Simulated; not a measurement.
# Si2Ag2Sr, a composed functional: a self-consistent calculation at fixed positions

Program: an electronic-structure code (development build), plane waves with its own PAW datasets. The cell is strained, with displaced atoms. It was generated, and needn't be a real material.

## Input

Lengths are in Å, energies in eV and positions fractional. Keys for the starting density, mixing and convergence are left out.

```yaml
crystal:
  lattice:
    - [0.023767, 4.421161, -0.152743]
    - [4.587987, 0.023767, 0.015594]
    - [2.287221, 2.405198, -5.436265]
  atoms:
    - { symbol: Si, position: [0.361737, 0.414872, 0.234172] }
    - { symbol: Si, position: [0.607169, 0.615134, 0.798199] }
    - { symbol: Ag, position: [0.716335, 0.245925, 0.492651] }
    - { symbol: Ag, position: [0.194533, 0.752663, 0.50363] }
    - { symbol: Sr, position: [0.989878, 0.000933, 0.994262] }
kpoints:
  mp_grid: { grid: [3, 3, 2], shift: [0, 0, 0] }
magnetization:
  spin_polarized: false
scf:
  occupations: { method: fermi_dirac }
hamiltonian:
  pseudopotentials: { kind: paw }
  xc: { preset: r2scan0, exx: 0.309 }
basis:
  ecutwfc: 500
```

## Result

The hybrid ran on the mesh above. Its free energy and density were then corrected to a 5×4×4 mesh, by adding the change that an r2SCAN run showed between the two meshes.

- Free energy: -20039.9905 eV per cell, -4007.9981 eV per atom (its zero depends on the PAW datasets)
- Valence electrons: 56
- k-points at the start of the run: 10
- Spin: not polarised

Electrons near each atom are the smooth valence density's integral over a sphere (radii in Å: Si 1.40, Ag 1.40, Sr 1.40). The spheres may overlap, only waves up to 11 Å⁻¹ are summed, and the values aren't ionic charges.

| Atom | Electrons |
|---|---|
| Si 1 | 3.31 |
| Si 2 | 3.29 |
| Ag 3 | 18.14 |
| Ag 4 | 18.18 |
| Sr 5 | 8.00 |

Long-wave Fourier components of the smooth valence density, as its integral over the cell times exp(-iG·r), in electrons:

| h k l | d, Å | Re | Im |
|---|---|---|---|
| 0 0 1 | 5.358 | -24.5 | -0.23 |
| 0 1 0 | 4.229 | 3.56 | 0.30 |
| 0 1 1 | 4.206 | 1.54 | 0.79 |
| 1 0 1 | 4.183 | 1.82 | 0.34 |
| 1 0 0 | 3.986 | 5.23 | 0.69 |
| 1 1 1 | 3.198 | -17.9 | -7.55 |
| 1 -1 0 | 3.163 | -18.0 | -6.34 |
| 1 0 2 | 2.875 | 4.96 | 0.53 |
| 0 1 -1 | 2.829 | 5.27 | -0.19 |
| 0 1 2 | 2.808 | 7.17 | 0.10 |
| 1 1 2 | 2.801 | 27.4 | 7.75 |
| 1 -1 1 | 2.791 | 27.6 | 7.27 |
| 1 1 0 | 2.694 | 26.5 | 6.75 |
| 1 0 -1 | 2.688 | 2.34 | -0.41 |

This state isn't known to be the ground state.
